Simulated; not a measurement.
# TbAg2, a composed functional: a self-consistent calculation at fixed positions

Program: an electronic-structure code (development build), plane waves with its own PAW datasets. The cell is a known structure type with other elements put in, at an estimated volume. It was generated, and needn't be a real material.

## Input

Lengths are in Å, energies in eV and positions fractional. Keys for the starting density, mixing and convergence are left out.

```yaml
crystal:
  lattice:
    - [0.0, 3.769894, 0.0]
    - [3.769894, 0.0, 0.0]
    - [1.884947, 1.884947, -4.569738]
  atoms:
    - { symbol: Tb, position: [0.0, 0.0, 0.0] }
    - { symbol: Ag, position: [0.333, 0.333, 0.334] }
    - { symbol: Ag, position: [0.667, 0.667, 0.666] }
kpoints:
  mp_grid: { grid: [3, 3, 3], shift: [0, 0, 0] }
magnetization:
  spin_polarized: false
scf:
  occupations: { method: fermi_dirac }
hamiltonian:
  pseudopotentials: { kind: paw }
  xc:
    exchange: hjs_pbesol
    correlation: pbesol
    exx: { coeff: 0.315, omega: 0.237 }
basis:
  ecutwfc: 420
```

## Result

The hybrid ran on the mesh above. Its free energy and density were then corrected to a 5×5×4 mesh, by adding the change that a PBEsol run showed between the two meshes.

- Free energy: -24967.4614 eV per cell, -8322.4871 eV per atom (its zero depends on the PAW datasets)
- Valence electrons: 57
- Spin: not polarised

Electrons near each atom are the smooth valence density's integral over a sphere (radii in Å: Tb 1.40, Ag 1.40). The spheres may overlap, only waves up to 11 Å⁻¹ are summed, and the values aren't ionic charges.

| Atom | Electrons |
|---|---|
| Tb 1 | 16.65 |
| Ag 2 | 18.13 |
| Ag 3 | 18.13 |

Long-wave Fourier components of the smooth valence density, as its integral over the cell times exp(-iG·r), in electrons:

| h k l | d, Å | Re | Im |
|---|---|---|---|
| 0 0 1 | 4.570 | -1.18 | 0.00 |
| 0 1 0 | 3.485 | -1.23 | 0.00 |
| 0 1 1 | 3.485 | -1.23 | 0.00 |
| 1 0 0 | 3.485 | -1.23 | 0.00 |
| 1 0 1 | 3.485 | -1.23 | 0.00 |
| 1 1 1 | 2.666 | 33.3 | 0.00 |
| 1 -1 0 | 2.666 | 33.3 | 0.00 |
| 0 1 2 | 2.369 | 29.7 | 0.00 |
| 0 1 -1 | 2.369 | 29.7 | 0.00 |
| 1 0 2 | 2.369 | 29.7 | 0.00 |
| 1 0 -1 | 2.369 | 29.7 | 0.00 |
| 1 1 0 | 2.303 | -0.87 | 0.00 |
| 1 1 2 | 2.303 | -0.87 | 0.00 |
| 1 -1 1 | 2.303 | -0.87 | 0.00 |

A later search on this cell and these settings reached a lower state, so the state above isn't the ground state.
